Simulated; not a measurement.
# YSe, a composed functional: a self-consistent calculation at fixed positions

Program: an electronic-structure code (development build), plane waves with its own PAW datasets. The cell is a known structure type with other elements put in, then strained and with its atoms displaced. It was generated, and needn't be a real material.

## Input

Lengths are in Å, energies in eV and positions fractional. Keys for the starting density, mixing and convergence are left out.

```yaml
crystal:
  lattice:
    - [-0.055536, 2.739277, 2.796276]
    - [2.713508, -0.054821, 2.795561]
    - [2.803815, 2.828869, -0.145128]
  atoms:
    - { symbol: "Y", position: [0.536769, 0.474012, 0.551673] }
    - { symbol: Se, position: [0.989279, 0.005615, 0.987612] }
kpoints:
  mp_grid: { grid: [6, 6, 5], shift: [0.0, 0.0, 0.5] }
magnetization:
  spin_polarized: false
scf:
  occupations: { method: fermi_dirac }
  lower_state_search: "off"
hamiltonian:
  pseudopotentials: { kind: paw }
  xc: { exchange: rpw86, correlation: lyp }
basis:
  ecutwfc: 420
```

## Result

- Free energy: -9391.0173 eV per cell, -4695.5086 eV per atom (its zero depends on the PAW datasets)
- Energy extrapolated to zero smearing: -9391.0036 eV per cell
- Valence electrons: 27
- k-points at the start of the run: 92
- Spin: not polarised

Electrons near each atom are the smooth valence density's integral over a sphere (radii in Å: Y 1.40, Se 1.40). The spheres may overlap, only waves up to 11 Å⁻¹ are summed, and the values aren't ionic charges.

| Atom | Electrons |
|---|---|
| Y 1 | 9.10 |
| Se 2 | 15.41 |

Long-wave Fourier components of the smooth valence density, as its integral over the cell times exp(-iG·r), in electrons:

| h k l | d, Å | Re | Im |
|---|---|---|---|
| 0 0 1 | 3.381 | 6.07 | 2.87 |
| 1 0 0 | 3.244 | 5.90 | 2.11 |
| 0 1 0 | 3.241 | 5.85 | -1.35 |
| 1 1 1 | 3.160 | 6.10 | 3.42 |
| 1 1 0 | 2.863 | 15.7 | 0.00 |
| 1 0 1 | 2.809 | 14.5 | -1.07 |
| 0 1 1 | 2.784 | 15.2 | -0.34 |
| 0 1 -1 | 2.057 | 10.6 | 0.47 |
| 1 0 -1 | 2.049 | 11.0 | 0.18 |
| 1 1 2 | 1.988 | 9.71 | -0.35 |
| 1 -1 0 | 1.967 | 10.1 | -0.24 |
| 2 1 1 | 1.956 | 9.70 | -0.21 |
| 1 2 1 | 1.947 | 10.2 | -0.04 |
| 1 1 -1 | 1.771 | 4.71 | -0.89 |

This state isn't known to be the ground state.
